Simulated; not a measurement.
# Ta2Rb4S8Cu2, PBE: a self-consistent calculation at fixed positions

Program: an electronic-structure code (development build), plane waves with its own PAW datasets. The cell is a slab in vacuum. It was generated, and needn't be a real material.

## Input

Lengths are in Å, energies in eV and positions fractional. Keys for the starting density, mixing and convergence are left out.

```yaml
crystal:
  lattice:
    - [7.51295, 0.0, 0.0]
    - [-3.195416, 14.346543, 0.0]
    - [0.0, 0.0, 21.09936805]
  atoms:
    - { symbol: Ta, position: [0.175671, 0.819716, 0.47725167] }
    - { symbol: Ta, position: [0.615063, 0.363702, 0.52711955] }
    - { symbol: Rb, position: [0.094221, 0.262063, 0.56772044] }
    - { symbol: Rb, position: [0.071518, 0.564049, 0.58187959] }
    - { symbol: Rb, position: [0.71748, 0.92616, 0.43602334] }
    - { symbol: Rb, position: [0.727607, 0.622889, 0.41812041] }
    - { symbol: S, position: [0.364371, 0.713163, 0.48196036] }
    - { symbol: S, position: [0.918244, 0.763578, 0.53864373] }
    - { symbol: S, position: [0.867197, 0.017194, 0.57735367] }
    - { symbol: S, position: [0.337322, 0.961666, 0.51086509] }
    - { symbol: S, position: [0.4262, 0.474412, 0.51613142] }
    - { symbol: S, position: [0.880321, 0.422156, 0.46793792] }
    - { symbol: S, position: [0.918467, 0.163223, 0.42322125] }
    - { symbol: S, position: [0.47466, 0.225104, 0.49212965] }
    - { symbol: Cu, position: [0.07699, 0.912045, 0.57444959] }
    - { symbol: Cu, position: [0.73351, 0.27344, 0.42809039] }
kpoints:
  mp_grid: { grid: [3, 2, 1], shift: [0.5, 0.5, 0.0] }
magnetization:
  spin_polarized: false
scf:
  occupations: { method: fermi_dirac }
hamiltonian:
  pseudopotentials: { kind: paw }
  xc: pbe
basis:
  ecutwfc: 420
efield:
  axis: 3
  dipole_correction: true
```

## Result

- Free energy: -53406.1063 eV per cell, -3337.8816 eV per atom (its zero depends on the PAW datasets)
- Energy extrapolated to zero smearing: -53405.8285 eV per cell
- Valence electrons: 148
- k-points at the start of the run: 3
- Spin: not polarised

Electrons near each atom are the smooth valence density's integral over a sphere (radii in Å: Ta 1.40, Rb 1.40, S 1.32, Cu 1.40). The spheres may overlap, only waves up to 11 Å⁻¹ are summed, and the values aren't ionic charges.

| Atom | Electrons |
|---|---|
| Ta 1 | 11.27 |
| Ta 2 | 11.27 |
| Rb 3 | 7.43 |
| Rb 4 | 7.44 |
| Rb 5 | 7.43 |
| Rb 6 | 7.43 |
| S 7 | 5.28 |
| S 8 | 5.35 |
| S 9 | 5.03 |
| S 10 | 5.33 |
| S 11 | 5.24 |
| S 12 | 5.34 |
| S 13 | 5.05 |
| S 14 | 5.41 |
| Cu 15 | 18.43 |
| Cu 16 | 18.45 |

Long-wave Fourier components of the smooth valence density, as its integral over the cell times exp(-iG·r), in electrons:

| h k l | d, Å | Re | Im |
|---|---|---|---|
| 0 0 1 | 21.099 | -136 | 1.10 |
| 0 1 0 | 14.347 | 7.34 | -4.61 |
| 0 1 1 | 11.864 | -13.2 | 8.67 |
| 0 1 -1 | 11.864 | 0.81 | -0.77 |
| 0 0 2 | 10.550 | 105 | -1.78 |
| 0 1 2 | 8.499 | 15.1 | -10.2 |
| 0 1 -2 | 8.499 | -9.07 | 5.96 |
| 1 0 0 | 7.333 | 21.6 | 15.3 |
| 1 -1 0 | 7.194 | -11.7 | -29.2 |
| 0 2 0 | 7.173 | -14.9 | 34.6 |
| 0 0 3 | 7.033 | -62.2 | 1.79 |
| 1 0 1 | 6.927 | 0.10 | -0.33 |
| 1 0 -1 | 6.927 | -35.5 | -25.0 |
| 1 -1 1 | 6.809 | 16.3 | 39.0 |

This state isn't known to be the ground state.
